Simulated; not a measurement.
# MnNbF6, PBE +U: a self-consistent calculation at fixed positions

Program: an electronic-structure code (development build), plane waves with its own PAW datasets. The cell matches entry 1507759 of the Crystallography Open Database, at 1.040 times its volume per atom.

## Input

Lengths are in Å, energies in eV and positions fractional. Keys for the starting density, mixing and convergence are left out.

```yaml
crystal:
  lattice:
    - [2.72764646, 1.57481187, 4.86232233]
    - [-2.72764646, 1.57481187, 4.86232233]
    - [0.0, -3.14961362, 4.86232233]
  atoms:
    - { symbol: Mn, position: [0.5, 0.5, 0.5] }
    - { symbol: Nb, position: [0.0, 0.0, 0.0] }
    - { symbol: F, position: [0.3427, 0.1392, 0.7608] }
    - { symbol: F, position: [0.7608, 0.3427, 0.1392] }
    - { symbol: F, position: [0.1392, 0.7608, 0.3427] }
    - { symbol: F, position: [0.6573, 0.8608, 0.2392] }
    - { symbol: F, position: [0.2392, 0.6573, 0.8608] }
    - { symbol: F, position: [0.8608, 0.2392, 0.6573] }
kpoints:
  mp_grid: { grid: [4, 4, 4], shift: [0.0, 0.0, 0.0] }
magnetization:
  spin_polarized: true
scf:
  occupations: { method: fermi_dirac }
hamiltonian:
  pseudopotentials: { kind: paw }
  xc: pbe
  hubbard:
    projectors: all-electron-ortho-atomic
    sites: [{ species: Mn, l: d, u_eff: 1.0 }]
basis:
  ecutwfc: 420
```

## Result

- Free energy: -13306.6088 eV per cell, -1663.3261 eV per atom (its zero depends on the PAW datasets)
- Energy extrapolated to zero smearing: -13306.5246 eV per cell
- Valence electrons: 70
- k-points at the start of the run: 14
- Spin: collinear
- Total spin moment of the cell: about 4.0 μB

Electrons near each atom are the smooth valence density's integral over a sphere (radii in Å: Mn 1.40, Nb 1.40, F 0.96). The spheres may overlap, only waves up to 11 Å⁻¹ are summed, and the values aren't ionic charges. The spin moments are the program's own, from other spheres that don't overlap.

| Atom | Electrons | Spin moment, μB |
|---|---|---|
| Mn 1 | 13.98 | 4.20 |
| Nb 2 | 11.71 | -0.46 |
| F 3 | 6.73 | 0.01 |
| F 4 | 6.73 | 0.01 |
| F 5 | 6.73 | 0.01 |
| F 6 | 6.73 | 0.01 |
| F 7 | 6.73 | 0.01 |
| F 8 | 6.73 | 0.01 |

Eigenvalues of the Hubbard occupation matrices (spin up; spin down):

- Mn 1 3d: 0.99 0.99 1.00 1.00 1.00; 0.03 0.03 0.04 0.08 0.08

Long-wave Fourier components of the smooth valence density, as the integral over the cell of the density times exp(-iG·r), in electrons:

| h k l | d, Å | Re | Im |
|---|---|---|---|
| 1 1 1 | 4.862 | -1.24 | 0.00 |
| 1 0 0 | 4.495 | -1.12 | 0.00 |
| 0 1 0 | 4.495 | -1.12 | 0.00 |
| 0 0 1 | 4.495 | -1.12 | 0.00 |
| 1 1 0 | 3.965 | 27.5 | 0.00 |
| 0 1 1 | 3.965 | 27.5 | 0.00 |
| 1 0 1 | 3.965 | 27.5 | 0.00 |
| 2 1 1 | 2.887 | 10.0 | 0.00 |
| 1 1 2 | 2.887 | 10.0 | 0.00 |
| 1 2 1 | 2.887 | 10.0 | 0.00 |
| 0 1 -1 | 2.728 | 2.21 | 0.00 |
| 1 0 -1 | 2.728 | 2.21 | 0.00 |
| 1 -1 0 | 2.728 | 2.21 | 0.00 |
| 2 2 1 | 2.482 | -4.81 | 0.00 |

This state isn't known to be the ground state.
